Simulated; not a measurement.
# O4Ag2Ga2, PBE: a self-consistent calculation at fixed positions

Program: an electronic-structure code (development build), plane waves with its own PAW datasets. The cell is strained, with displaced atoms. It was generated, and needn't be a real material.

## Input

Lengths are in Å, energies in eV and positions fractional. Keys for the starting density, mixing and convergence are left out.

```yaml
crystal:
  lattice:
    - [2.974981, -0.099978, -0.071711]
    - [-1.574074, 2.584444, 0.005752]
    - [-0.292684, -0.141872, 12.335147]
  atoms:
    - { symbol: O, position: [0.370446, 0.659875, 0.085478] }
    - { symbol: O, position: [0.667929, 0.337004, 0.580339] }
    - { symbol: O, position: [0.355018, 0.713478, 0.415909] }
    - { symbol: O, position: [0.686355, 0.336023, 0.931451] }
    - { symbol: Ag, position: [0.327994, 0.65046, 0.252046] }
    - { symbol: Ag, position: [0.658787, 0.352398, 0.74206] }
    - { symbol: Ga, position: [0.961212, 0.015658, 0.001789] }
    - { symbol: Ga, position: [0.998022, 0.986643, 0.500727] }
kpoints:
  mp_grid: { grid: [7, 7, 2], shift: [0.5, 0.5, 0.5] }
magnetization:
  spin_polarized: false
scf:
  occupations: { method: fermi_dirac }
  lower_state_search: "off"
hamiltonian:
  pseudopotentials: { kind: paw }
  xc: pbe
basis:
  ecutwfc: 420
```

## Result

- Free energy: -25015.5146 eV per cell, -3126.9393 eV per atom (its zero depends on the PAW datasets)
- Energy extrapolated to zero smearing: -25015.5115 eV per cell
- Valence electrons: 88
- k-points at the start of the run: 49
- Spin: not polarised

Electrons near each atom are the smooth valence density's integral over a sphere (radii in Å: O 0.95, Ag 1.40, Ga 1.40). The spheres may overlap, only waves up to 11 Å⁻¹ are summed, and the values aren't ionic charges.

| Atom | Electrons |
|---|---|
| O 1 | 5.79 |
| O 2 | 5.80 |
| O 3 | 5.78 |
| O 4 | 5.79 |
| Ag 5 | 18.22 |
| Ag 6 | 18.13 |
| Ga 7 | 13.53 |
| Ga 8 | 13.12 |

Long-wave Fourier components of the smooth valence density, as the integral over the cell of the density times exp(-iG·r), in electrons:

| h k l | d, Å | Re | Im |
|---|---|---|---|
| 0 0 1 | 12.322 | -0.96 | -0.82 |
| 0 0 2 | 6.161 | 1.35 | -2.16 |
| 0 0 3 | 4.107 | 3.81 | -0.27 |
| 0 0 4 | 3.080 | 36.3 | 1.80 |
| 1 -1 0 | 2.640 | -0.65 | 2.01 |
| 1 -1 -1 | 2.597 | -26.5 | 3.72 |
| 1 -1 1 | 2.565 | 27.6 | 5.32 |
| 0 1 0 | 2.530 | -3.73 | 0.40 |
| 0 1 -1 | 2.490 | -24.6 | -1.22 |
| 1 0 0 | 2.486 | -3.40 | 2.68 |
| 0 1 1 | 2.465 | 23.0 | -2.22 |
| 0 0 5 | 2.464 | -2.49 | 1.28 |
| 1 0 -1 | 2.463 | 24.5 | 1.83 |
| 1 -1 -2 | 2.453 | 20.8 | 3.38 |

This state isn't known to be the ground state.
